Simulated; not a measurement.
# TiClO4, PBE with spin-orbit coupling: a self-consistent calculation at fixed positions

Program: an electronic-structure code (development build), plane waves with its own PAW datasets. The cell is a known structure type with other elements put in, at an estimated volume. It was generated, and needn't be a real material.

## Input

Lengths are in Å, energies in eV and positions fractional. Keys for the starting density, mixing and convergence are left out.

```yaml
crystal:
  lattice:
    - [0.0, 3.4184186, 3.4184186]
    - [3.4184186, 0.0, 3.4184186]
    - [3.4184186, 3.4184186, 0.0]
  atoms:
    - { symbol: Ti, position: [0.5, 0.5, 0.5], spin: 1, spin_axis: [0.77335, -0.60425, 0.19186] }
    - { symbol: Cl, position: [0.0, 0.0, 0.0] }
    - { symbol: O, position: [0.127, 0.127, 0.127] }
    - { symbol: O, position: [0.619, 0.127, 0.127] }
    - { symbol: O, position: [0.127, 0.127, 0.619] }
    - { symbol: O, position: [0.127, 0.619, 0.127] }
kpoints:
  mp_grid: { grid: [5, 5, 5], shift: [0.0, 0.0, 0.0] }
magnetization:
  noncollinear: true
  spin_orbit: true
scf:
  occupations: { method: fermi_dirac }
hamiltonian:
  pseudopotentials: { kind: paw_fr }
  xc: pbe
basis:
  ecutwfc: 420
```

## Result

- Free energy: -5836.2290 eV per cell, -972.7048 eV per atom (its zero depends on the PAW datasets)
- Energy extrapolated to zero smearing: -5836.1848 eV per cell
- Valence electrons: 43
- k-points at the start of the run: 125
- Spin: spinor wavefunctions
- Total spin moment of the cell: about (2.2, -1.8, 0.6) μB

Electrons near each atom are the smooth valence density's integral over a sphere (radii in Å: Ti 1.40, Cl 1.28, O 0.95). The spheres may overlap, only waves up to 11 Å⁻¹ are summed, and the values aren't ionic charges. The spin moments are the program's own, under a smooth weight round each atom that overlaps its neighbours', so an atom can show some of a neighbour's spin and they needn't add up to the total.

| Atom | Electrons | Spin moment (x, y, z), μB |
|---|---|---|
| Ti 1 | 10.49 | 1.49, -1.17, 0.37 |
| Cl 2 | 9.87 | 0.05, -0.04, 0.01 |
| O 3 | 5.84 | 0.04, -0.03, 0.01 |
| O 4 | 5.84 | 0.04, -0.03, 0.01 |
| O 5 | 5.84 | 0.04, -0.03, 0.01 |
| O 6 | 5.84 | 0.04, -0.03, 0.01 |

Long-wave Fourier components of the smooth valence density, as its integral over the cell times exp(-iG·r), in electrons:

| h k l | d, Å | Re | Im |
|---|---|---|---|
| 0 1 0 | 3.947 | 2.30 | -7.35 |
| 1 0 0 | 3.947 | 2.30 | -7.35 |
| 1 1 1 | 3.947 | 2.30 | 7.35 |
| 0 0 1 | 3.947 | 2.30 | -7.35 |
| 0 1 1 | 3.418 | 11.2 | 0.00 |
| 1 0 1 | 3.418 | 11.2 | 0.00 |
| 1 1 0 | 3.418 | 11.2 | 0.00 |
| 1 2 1 | 2.417 | 8.21 | 0.00 |
| 2 1 1 | 2.417 | 8.21 | 0.00 |
| 0 1 -1 | 2.417 | 8.21 | 0.00 |
| 1 0 -1 | 2.417 | 8.21 | 0.00 |
| 1 1 2 | 2.417 | 8.21 | 0.00 |
| 1 -1 0 | 2.417 | 8.21 | 0.00 |
| 0 2 1 | 2.061 | -8.28 | -4.46 |

This state isn't known to be the ground state.
